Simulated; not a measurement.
# GaTa4Se7, r2SCAN: a self-consistent calculation at fixed positions

Program: an electronic-structure code (development build), plane waves with its own PAW datasets. The cell is a crystal's, with a point defect. It was generated, and needn't be a real material.

## Input

Lengths are in Å, energies in eV and positions fractional. Keys for the starting density, mixing and convergence are left out.

```yaml
crystal:
  lattice:
    - [0.112144, 5.105871, 5.472349]
    - [5.135712, -0.076363, 5.660857]
    - [5.060489, 5.219156, -0.001141]
  atoms:
    - { symbol: Ga, position: [0.998555, 0.993619, 0.967956] }
    - { symbol: Ta, position: [0.62586, 0.616302, 0.598722] }
    - { symbol: Ta, position: [0.176749, 0.623136, 0.600271] }
    - { symbol: Ta, position: [0.610774, 0.591643, 0.166615] }
    - { symbol: Ta, position: [0.605532, 0.176924, 0.592539] }
    - { symbol: Se, position: [0.364291, 0.346912, 0.368229] }
    - { symbol: Se, position: [0.917813, 0.363943, 0.359258] }
    - { symbol: Se, position: [0.375497, 0.375795, 0.908152] }
    - { symbol: Se, position: [0.363606, 0.903797, 0.375684] }
    - { symbol: Se, position: [0.871193, 0.869612, 0.879773] }
    - { symbol: Se, position: [0.407178, 0.834797, 0.89666] }
    - { symbol: Se, position: [0.89815, 0.860213, 0.398803] }
kpoints:
  mp_grid: { grid: [3, 3, 3], shift: [0.0, 0.5, 0.5] }
magnetization:
  spin_polarized: false
scf:
  occupations: { method: fermi_dirac }
  lower_state_search: "off"
hamiltonian:
  pseudopotentials: { kind: paw }
  xc: r2scan
total_charge: 1
basis:
  ecutwfc: 500
```

## Result

- Free energy: -81929.1366 eV per cell, -6827.4280 eV per atom (its zero depends on the PAW datasets)
- Energy extrapolated to zero smearing: -81929.0128 eV per cell
- Valence electrons: 176
- k-points at the start of the run: 14
- Spin: not polarised

Electrons near each atom are the smooth valence density's integral over a sphere (radii in Å: Ga 1.40, Ta 1.40, Se 1.40). The spheres may overlap, only waves up to 11 Å⁻¹ are summed, and the values aren't ionic charges.

| Atom | Electrons |
|---|---|
| Ga 1 | 12.16 |
| Ta 2 | 10.94 |
| Ta 3 | 11.03 |
| Ta 4 | 10.94 |
| Ta 5 | 10.95 |
| Se 6 | 15.14 |
| Se 7 | 15.10 |
| Se 8 | 15.03 |
| Se 9 | 15.08 |
| Se 10 | 15.33 |
| Se 11 | 15.22 |
| Se 12 | 15.19 |

Long-wave Fourier components of the smooth valence density, as its integral over the cell times exp(-iG·r), in electrons:

| h k l | d, Å | Re | Im |
|---|---|---|---|
| 0 1 0 | 6.192 | 1.93 | 20.7 |
| 1 1 1 | 6.086 | -13.0 | 4.75 |
| 0 0 1 | 6.081 | -16.2 | -2.64 |
| 1 0 0 | 5.915 | -14.8 | -2.26 |
| 1 1 0 | 5.562 | 13.3 | 14.3 |
| 1 0 1 | 5.198 | 3.02 | -9.31 |
| 0 1 1 | 5.040 | 3.29 | 16.6 |
| 0 1 -1 | 3.867 | 24.2 | 0.05 |
| 1 2 1 | 3.803 | 23.8 | -1.08 |
| 2 1 1 | 3.732 | -0.66 | 2.35 |
| 1 0 -1 | 3.670 | -0.15 | 1.56 |
| 1 1 2 | 3.633 | -0.64 | 5.97 |
| 1 -1 0 | 3.604 | 25.0 | -0.28 |
| 1 2 0 | 3.366 | 26.8 | 8.39 |

This state isn't known to be the ground state.
